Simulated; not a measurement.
# Rb7Sb, PBEsol: a self-consistent calculation at fixed positions

Program: an electronic-structure code (development build), plane waves with its own PAW datasets. The system is an isolated atom, molecule or cluster in a periodic box.

## Input

Lengths are in Å, energies in eV and positions fractional. Keys for the starting density, mixing and convergence are left out.

```yaml
crystal:
  lattice:
    - [17.837476, 0.0, 0.0]
    - [0.0, 15.496453, 0.0]
    - [0.0, 0.0, 21.467887]
  atoms:
    - { symbol: Rb, position: [0.521091649, 0.378751298, 0.562821453] }
    - { symbol: Rb, position: [0.520177448, 0.633066168, 0.528116339] }
    - { symbol: Rb, position: [0.476086371, 0.390777348, 0.746170671] }
    - { symbol: Rb, position: [0.321719809, 0.619488742, 0.437881259] }
    - { symbol: Rb, position: [0.303855387, 0.358972036, 0.436158085] }
    - { symbol: Rb, position: [0.346350178, 0.349758303, 0.252470739] }
    - { symbol: Rb, position: [0.493783959, 0.650241697, 0.747529261] }
    - { symbol: Sb, position: [0.696144613, 0.5184809, 0.545501887] }
kpoints:
  mp_grid: { grid: [1, 1, 1], shift: [0.0, 0.0, 0.0] }
magnetization:
  spin_polarized: false
scf:
  occupations: { method: fermi_dirac }
  lower_state_search: "off"
hamiltonian:
  pseudopotentials: { kind: paw }
  xc: pbesol
basis:
  ecutwfc: 420
```

## Result

- Free energy: -28922.1811 eV per cell, -3615.2726 eV per atom (its zero depends on the PAW datasets)
- Energy extrapolated to zero smearing: -28921.9707 eV per cell
- Valence electrons: 78
- k-points at the start of the run: 1
- Spin: not polarised

Electrons near each atom are the smooth valence density's integral over a sphere (radii in Å: Rb 1.40, Sb 1.40). The spheres may overlap, only waves up to 11 Å⁻¹ are summed, and the values aren't ionic charges.

| Atom | Electrons |
|---|---|
| Rb 1 | 7.44 |
| Rb 2 | 7.44 |
| Rb 3 | 7.43 |
| Rb 4 | 7.43 |
| Rb 5 | 7.43 |
| Rb 6 | 7.43 |
| Rb 7 | 7.43 |
| Sb 8 | 12.91 |

Long-wave Fourier components of the smooth valence density, as its integral over the cell times exp(-iG·r), in electrons:

| h k l | d, Å | Re | Im |
|---|---|---|---|
| 0 0 1 | 21.468 | -48.0 | 11.2 |
| 1 0 0 | 17.837 | -50.9 | -8.17 |
| 0 1 0 | 15.496 | -55.6 | -4.05 |
| 1 0 1 | 13.720 | 11.3 | -16.7 |
| 1 0 -1 | 13.720 | 43.3 | 14.5 |
| 0 1 1 | 12.565 | 28.4 | -11.3 |
| 0 1 -1 | 12.565 | 44.4 | 8.11 |
| 1 1 0 | 11.698 | 26.3 | 1.30 |
| 1 -1 0 | 11.698 | 43.7 | -0.69 |
| 0 0 2 | 10.734 | 12.7 | -5.33 |
| 1 1 1 | 10.272 | -1.93 | 22.8 |
| 1 1 -1 | 10.272 | -32.4 | -9.94 |
| 1 -1 1 | 10.272 | -15.5 | 9.66 |
| 1 -1 -1 | 10.272 | -29.1 | -2.76 |

This state isn't known to be the ground state.
